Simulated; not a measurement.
# O4Li4Cu4, PBE +U: a self-consistent calculation at fixed positions

Program: an electronic-structure code (development build), plane waves with its own PAW datasets. The cell is a known structure type with other elements put in, at an estimated volume. It was generated, and needn't be a real material.

## Input

Lengths are in Å, energies in eV and positions fractional. Keys for the starting density, mixing and convergence are left out.

```yaml
crystal:
  lattice:
    - [0.0, 0.0, 4.31729756]
    - [4.10004578, -4.10004578, 2.15864878]
    - [4.10004578, 4.10004578, -2.15864878]
  atoms:
    - { symbol: O, position: [0.75, 0.18, 0.18] }
    - { symbol: O, position: [0.07, 0.18, 0.82] }
    - { symbol: O, position: [0.75, 0.82, 0.82] }
    - { symbol: O, position: [0.43, 0.82, 0.18] }
    - { symbol: Li, position: [0.25, 0.18, 0.18] }
    - { symbol: Li, position: [0.57, 0.18, 0.82] }
    - { symbol: Li, position: [0.25, 0.82, 0.82] }
    - { symbol: Li, position: [0.93, 0.82, 0.18] }
    - { symbol: Cu, position: [0.897, 0.203, 0.497] }
    - { symbol: Cu, position: [0.9, 0.497, 0.797] }
    - { symbol: Cu, position: [0.603, 0.797, 0.503] }
    - { symbol: Cu, position: [0.6, 0.503, 0.203] }
kpoints:
  mp_grid: { grid: [5, 3, 3], shift: [0.5, 0.0, 0.0] }
magnetization:
  spin_polarized: false
scf:
  occupations: { method: gaussian, width: 0.0298 }
hamiltonian:
  pseudopotentials: { kind: paw }
  xc: pbe
  hubbard:
    projectors: all-electron-ortho-atomic
    sites: [{ species: Cu, l: d, u_eff: 4.59 }]
basis:
  ecutwfc: 420
```

## Result

- Free energy: -29589.9832 eV per cell, -2465.8319 eV per atom (its zero depends on the PAW datasets)
- Energy extrapolated to zero smearing: -29589.9832 eV per cell
- Valence electrons: 112
- k-points at the start of the run: 23
- Spin: not polarised

Electrons near each atom are the smooth valence density's integral over a sphere (radii in Å: O 0.95, Li 1.40, Cu 1.40). The spheres may overlap, only waves up to 11 Å⁻¹ are summed, and the values aren't ionic charges.

| Atom | Electrons |
|---|---|
| O 1 | 5.66 |
| O 2 | 5.66 |
| O 3 | 5.66 |
| O 4 | 5.66 |
| Li 5 | 2.98 |
| Li 6 | 2.98 |
| Li 7 | 2.98 |
| Li 8 | 2.98 |
| Cu 9 | 19.14 |
| Cu 10 | 19.14 |
| Cu 11 | 19.14 |
| Cu 12 | 19.14 |

Eigenvalues of the Hubbard occupation matrices (for one spin):

- Cu 9 3d: 0.88 0.99 0.99 1.00 1.00
- Cu 10 3d: 0.88 0.99 0.99 1.00 1.00
- Cu 11 3d: 0.88 0.99 0.99 1.00 1.00
- Cu 12 3d: 0.88 0.99 0.99 1.00 1.00

Long-wave Fourier components of the smooth valence density, as the integral over the cell of the density times exp(-iG·r), in electrons:

| h k l | d, Å | Re | Im |
|---|---|---|---|
| 0 0 1 | 5.798 | -10.9 | 0.00 |
| 0 1 0 | 5.798 | -10.9 | 0.00 |
| 0 1 1 | 4.100 | -13.4 | 0.00 |
| 0 1 -1 | 4.100 | -13.4 | 0.00 |
| 1 0 0 | 3.820 | 0.00 | 41.5 |
| 1 0 -1 | 3.820 | 0.00 | -41.5 |
| 1 1 0 | 3.820 | 0.00 | -41.5 |
| 1 1 -1 | 3.820 | 0.00 | 41.5 |
| 0 0 2 | 2.899 | -10.8 | 0.00 |
| 0 2 0 | 2.899 | -10.8 | 0.00 |
| 1 0 1 | 2.795 | 0.00 | 14.4 |
| 1 0 -2 | 2.795 | 0.00 | -15.5 |
| 1 1 1 | 2.795 | 0.00 | -15.5 |
| 1 1 -2 | 2.795 | 0.00 | 14.4 |

This state isn't known to be the ground state.
